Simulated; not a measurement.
# Bi2CdO4Lu, HSE06: a self-consistent calculation at fixed positions

Program: an electronic-structure code (development build), plane waves with its own PAW datasets. The cell is a known structure type with other elements put in, at an estimated volume. It was generated, and needn't be a real material.

## Input

Lengths are in Å, energies in eV and positions fractional. Keys for the starting density, mixing and convergence are left out.

```yaml
crystal:
  lattice:
    - [3.695439, 0.0, 0.0]
    - [0.0, 3.695439, 0.0]
    - [0.0, 0.0, 9.110474]
  atoms:
    - { symbol: Bi, position: [0.5, 0.5, 0.7428] }
    - { symbol: Bi, position: [0.5, 0.5, 0.2572] }
    - { symbol: Cd, position: [0.0, 0.0, 0.5] }
    - { symbol: O, position: [0.5, 0.0, 0.86] }
    - { symbol: O, position: [0.0, 0.5, 0.86] }
    - { symbol: O, position: [0.5, 0.0, 0.14] }
    - { symbol: O, position: [0.0, 0.5, 0.14] }
    - { symbol: Lu, position: [0.0, 0.0, 0.0] }
kpoints:
  mp_grid: { grid: [3, 3, 1], shift: [0, 0, 0] }
magnetization:
  spin_polarized: false
scf:
  occupations: { method: fermi_dirac }
hamiltonian:
  pseudopotentials: { kind: paw }
  xc: hse06
basis:
  ecutwfc: 420
```

## Result

The hybrid ran on the mesh above. Its free energy and density were then corrected to a 5×5×2 mesh, by adding the change that a PBE run showed between the two meshes.

- Free energy: -50061.3423 eV per cell, -6257.6678 eV per atom (its zero depends on the PAW datasets)
- Valence electrons: 99
- k-points at the start of the run: 3
- Spin: not polarised

Electrons near each atom are the smooth valence density's integral over a sphere (radii in Å: Bi 1.40, Cd 1.40, O 0.95, Lu 1.40). The spheres may overlap, only waves up to 11 Å⁻¹ are summed, and the values aren't ionic charges.

| Atom | Electrons |
|---|---|
| Bi 1 | 12.97 |
| Bi 2 | 12.97 |
| Cd 3 | 18.69 |
| O 4 | 5.85 |
| O 5 | 5.85 |
| O 6 | 5.85 |
| O 7 | 5.85 |
| Lu 8 | 23.24 |

Long-wave Fourier components of the smooth valence density, as its integral over the cell times exp(-iG·r), in electrons:

| h k l | d, Å | Re | Im |
|---|---|---|---|
| 0 0 1 | 9.111 | 18.3 | 0.00 |
| 0 0 2 | 4.555 | 11.7 | 0.00 |
| 0 1 0 | 3.695 | 15.5 | 0.00 |
| 1 0 0 | 3.695 | 15.5 | 0.00 |
| 0 1 1 | 3.424 | 4.89 | 0.00 |
| 0 1 -1 | 3.424 | 4.89 | 0.00 |
| 1 0 1 | 3.424 | 4.89 | 0.00 |
| 1 0 -1 | 3.424 | 4.89 | 0.00 |
| 0 0 3 | 3.037 | -9.94 | 0.00 |
| 0 1 2 | 2.870 | 44.8 | 0.00 |
| 0 1 -2 | 2.870 | 44.8 | 0.00 |
| 1 0 2 | 2.870 | 44.8 | 0.00 |
| 1 0 -2 | 2.870 | 44.8 | 0.00 |
| 1 1 0 | 2.613 | 24.7 | 0.00 |

This state isn't known to be the ground state.
